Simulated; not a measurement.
# Be2Fe2, PBE: a self-consistent calculation at fixed positions

Program: an electronic-structure code (development build), plane waves with its own PAW datasets. The cell is a known structure type with other elements put in, at an estimated volume, with no exact symmetry. It was generated, and needn't be a real material.

## Input

Lengths are in Å, energies in eV and positions fractional. Keys for the starting density, mixing and convergence are left out.

```yaml
crystal:
  lattice:
    - [1.444325, 2.510594, 0.002243]
    - [-1.45578, 2.517207, 0.008983]
    - [-0.01094, 0.01052, 4.725568]
  atoms:
    - { symbol: Be, position: [0.325626, 0.345923, 0.002783] }
    - { symbol: Be, position: [0.675232, 0.66495, 0.497076] }
    - { symbol: Fe, position: [0.336429, 0.328431, 0.378949], spin: 2.21, spin_axis: [0.0, 0.0, 1.0] }
    - { symbol: Fe, position: [0.671835, 0.66581, 0.875165], spin: 2.21, spin_axis: [0.6275, 0.0, -0.77862] }
kpoints:
  mp_grid: { grid: [7, 7, 4], shift: [0.0, 0.0, 0.0] }
magnetization:
  noncollinear: true
  spin_orbit: false
scf:
  occupations: { method: fermi_dirac }
hamiltonian:
  pseudopotentials: { kind: paw }
  xc: pbe
basis:
  ecutwfc: 420
```

## Result

The moments were held by a constraint that the input above leaves out: spin_locking {"lock_directions": true}.

- Free energy: -9137.5827 eV per cell, -2284.3957 eV per atom (its zero depends on the PAW datasets)
- Energy extrapolated to zero smearing: -9137.5514 eV per cell
- Valence electrons: 36
- k-points at the start of the run: 99
- Spin: spinor wavefunctions
- Total spin moment of the cell: about (0.7, 0.0, 0.2) μB

Electrons near each atom are the smooth valence density's integral over a sphere (radii in Å: Be 1.31, Fe 1.40). The spheres may overlap, only waves up to 11 Å⁻¹ are summed, and the values aren't ionic charges. The spin moments are the program's own, under a smooth weight round each atom that overlaps its neighbours', so an atom can show some of a neighbour's spin and they needn't add up to the total.

| Atom | Electrons | Spin moment (x, y, z), μB |
|---|---|---|
| Be 1 | 5.19 | 0.15, 0.00, -0.12 |
| Be 2 | 5.33 | 0.04, 0.00, 0.20 |
| Fe 3 | 16.59 | -0.01, 0.00, 1.06 |
| Fe 4 | 16.56 | 0.67, 0.00, -0.84 |

Long-wave Fourier components of the smooth valence density, as its integral over the cell times exp(-iG·r), in electrons:

| h k l | d, Å | Re | Im |
|---|---|---|---|
| 0 0 1 | 4.726 | -0.23 | 0.19 |
| 0 1 0 | 2.517 | -10.5 | -0.16 |
| 1 1 0 | 2.514 | -11.0 | 0.10 |
| 1 0 0 | 2.507 | -10.5 | 0.26 |
| 0 0 2 | 2.363 | 1.21 | 19.5 |
| 0 1 1 | 2.227 | -11.5 | 10.9 |
| 1 1 1 | 2.224 | 11.1 | -11.1 |
| 1 0 -1 | 2.216 | 11.6 | 10.9 |
| 0 1 -1 | 2.216 | 11.1 | 11.4 |
| 1 1 -1 | 2.215 | -11.0 | -10.7 |
| 1 0 1 | 2.213 | -10.8 | 11.3 |
| 0 1 2 | 1.728 | -0.08 | -7.37 |
| 1 1 2 | 1.726 | -0.27 | -7.16 |
| 1 0 -2 | 1.721 | -0.01 | 6.81 |
